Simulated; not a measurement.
# Tm6Cd4, r2SCAN: a self-consistent calculation at fixed positions

Program: an electronic-structure code (development build), plane waves with its own PAW datasets. The cell is a known structure type with other elements put in, at an estimated volume. It was generated, and needn't be a real material.

## Input

Lengths are in Å, energies in eV and positions fractional. Keys for the starting density, mixing and convergence are left out.

```yaml
crystal:
  lattice:
    - [8.06998, 0.0, 0.0]
    - [0.0, 8.06998, 0.0]
    - [0.0, 0.0, 4.306342]
  atoms:
    - { symbol: Tm, position: [0.173, 0.673, 0.5] }
    - { symbol: Tm, position: [0.327, 0.173, 0.5] }
    - { symbol: Tm, position: [0.827, 0.327, 0.5] }
    - { symbol: Tm, position: [0.673, 0.827, 0.5] }
    - { symbol: Cd, position: [0.377, 0.877, 0.0] }
    - { symbol: Cd, position: [0.123, 0.377, 0.0] }
    - { symbol: Cd, position: [0.623, 0.123, 0.0] }
    - { symbol: Cd, position: [0.877, 0.623, 0.0] }
    - { symbol: Tm, position: [0.0, 0.0, 0.0] }
    - { symbol: Tm, position: [0.5, 0.5, 0.0] }
kpoints:
  mp_grid: { grid: [3, 3, 4], shift: [0.5, 0.5, 0.0] }
magnetization:
  spin_polarized: false
scf:
  occupations: { method: fermi_dirac }
  lower_state_search: standard
hamiltonian:
  pseudopotentials: { kind: paw }
  xc: r2scan
basis:
  ecutwfc: 500
```

## Result

- Free energy: -110607.4188 eV per cell, -11060.7419 eV per atom (its zero depends on the PAW datasets)
- Energy extrapolated to zero smearing: -110606.4850 eV per cell
- Valence electrons: 218
- k-points at the start of the run: 19 (the crystal's symmetry wasn't imposed)
- Spin: not polarised

Electrons near each atom are the smooth valence density's integral over a sphere (radii in Å: Tm 1.40, Cd 1.40). The spheres may overlap, only waves up to 11 Å⁻¹ are summed, and the values aren't ionic charges.

| Atom | Electrons |
|---|---|
| Tm 1 | 20.83 |
| Tm 2 | 20.83 |
| Tm 3 | 20.83 |
| Tm 4 | 20.83 |
| Cd 5 | 18.94 |
| Cd 6 | 18.94 |
| Cd 7 | 18.94 |
| Cd 8 | 18.94 |
| Tm 9 | 20.86 |
| Tm 10 | 20.86 |

Long-wave Fourier components of the smooth valence density, as its integral over the cell times exp(-iG·r), in electrons:

| h k l | d, Å | Re | Im |
|---|---|---|---|
| 1 1 0 | 5.706 | -13.4 | 0.00 |
| 1 -1 0 | 5.706 | -13.4 | 0.00 |
| 0 0 1 | 4.306 | 27.9 | 0.00 |
| 0 2 0 | 4.035 | -3.42 | 0.00 |
| 2 0 0 | 4.035 | -3.43 | 0.00 |
| 1 2 0 | 3.609 | -8.45 | 0.00 |
| 1 -2 0 | 3.609 | 8.45 | 0.00 |
| 2 1 0 | 3.609 | 8.45 | 0.00 |
| 2 -1 0 | 3.609 | -8.45 | 0.00 |
| 1 1 1 | 3.437 | 18.5 | 0.00 |
| 1 1 -1 | 3.437 | 18.5 | 0.00 |
| 1 -1 1 | 3.437 | 18.5 | 0.00 |
| 1 -1 -1 | 3.437 | 18.5 | 0.00 |
| 0 2 1 | 2.944 | 67.9 | 0.00 |

This state isn't known to be the ground state.
